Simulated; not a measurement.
# Si4Tb2Co2, r2SCAN: a self-consistent calculation at fixed positions

Program: an electronic-structure code (development build), plane waves with its own PAW datasets. The cell matches entry 1541017 of the Crystallography Open Database, at 1.027 times its volume per atom.

## Input

Lengths are in Å, energies in eV and positions fractional. Keys for the starting density, mixing and convergence are left out.

```yaml
crystal:
  lattice:
    - [2.03873385, 8.21446786, 0.0]
    - [2.03873385, -8.21446786, 0.0]
    - [0.0, 0.0, -4.00784502]
  atoms:
    - { symbol: Si, position: [0.2638, 0.7362, 0.25] }
    - { symbol: Si, position: [0.7362, 0.2638, 0.75] }
    - { symbol: Tb, position: [0.1117, 0.8883, 0.75], spin: 6.0 }
    - { symbol: Tb, position: [0.8883, 0.1117, 0.25], spin: 6.0 }
    - { symbol: Si, position: [0.4456, 0.5544, 0.75] }
    - { symbol: Si, position: [0.5544, 0.4456, 0.25] }
    - { symbol: Co, position: [0.6827, 0.3173, 0.25], spin: 3.0 }
    - { symbol: Co, position: [0.3173, 0.6827, 0.75], spin: 3.0 }
kpoints:
  mp_grid: { grid: [5, 5, 5], shift: [0.0, 0.0, 0.0] }
magnetization:
  spin_polarized: true
scf:
  occupations: { method: tetrahedron }
hamiltonian:
  pseudopotentials: { kind: paw }
  xc: r2scan
basis:
  ecutwfc: 500
```

## Result

- Free energy: -32738.0613 eV per cell, -4092.2577 eV per atom (its zero depends on the PAW datasets)
- Valence electrons: 88
- k-points at the start of the run: 27
- Spin: collinear
- Total spin moment of the cell: about 12.1 μB

Electrons near each atom are the smooth valence density's integral over a sphere (radii in Å: Si 1.40, Tb 1.40, Co 1.39). The spheres may overlap, only waves up to 11 Å⁻¹ are summed, and the values aren't ionic charges. The spin moments are the program's own, from other spheres that don't overlap.

| Atom | Electrons | Spin moment, μB |
|---|---|---|
| Si 1 | 3.81 | -0.01 |
| Si 2 | 3.81 | -0.01 |
| Tb 3 | 16.74 | 6.02 |
| Tb 4 | 16.74 | 6.02 |
| Si 5 | 3.53 | -0.02 |
| Si 6 | 3.53 | -0.02 |
| Co 7 | 17.47 | 0.01 |
| Co 8 | 17.47 | 0.01 |

Long-wave Fourier components of the smooth valence density, as its integral over the cell times exp(-iG·r), in electrons:

| h k l | d, Å | Re | Im |
|---|---|---|---|
| 1 -1 0 | 8.214 | -17.2 | 0.00 |
| 2 -2 0 | 4.107 | -25.5 | 0.00 |
| 0 1 0 | 3.957 | 5.33 | 0.00 |
| 1 0 0 | 3.957 | 5.33 | 0.00 |
| 1 -1 1 | 3.602 | 3.49 | 0.00 |
| 1 -1 -1 | 3.602 | -3.49 | 0.00 |
| 1 -2 0 | 3.271 | 12.2 | 0.00 |
| 2 -1 0 | 3.271 | 12.2 | 0.00 |
| 2 -2 1 | 2.869 | 29.3 | 0.00 |
| 2 -2 -1 | 2.869 | -29.3 | 0.00 |
| 0 1 1 | 2.816 | -35.2 | 0.00 |
| 0 1 -1 | 2.816 | 35.2 | 0.00 |
| 1 0 1 | 2.816 | 35.2 | 0.00 |
| 1 0 -1 | 2.816 | -35.2 | 0.00 |

This state isn't known to be the ground state. An open f shell has many self-consistent states, and a run often ends in a higher one.
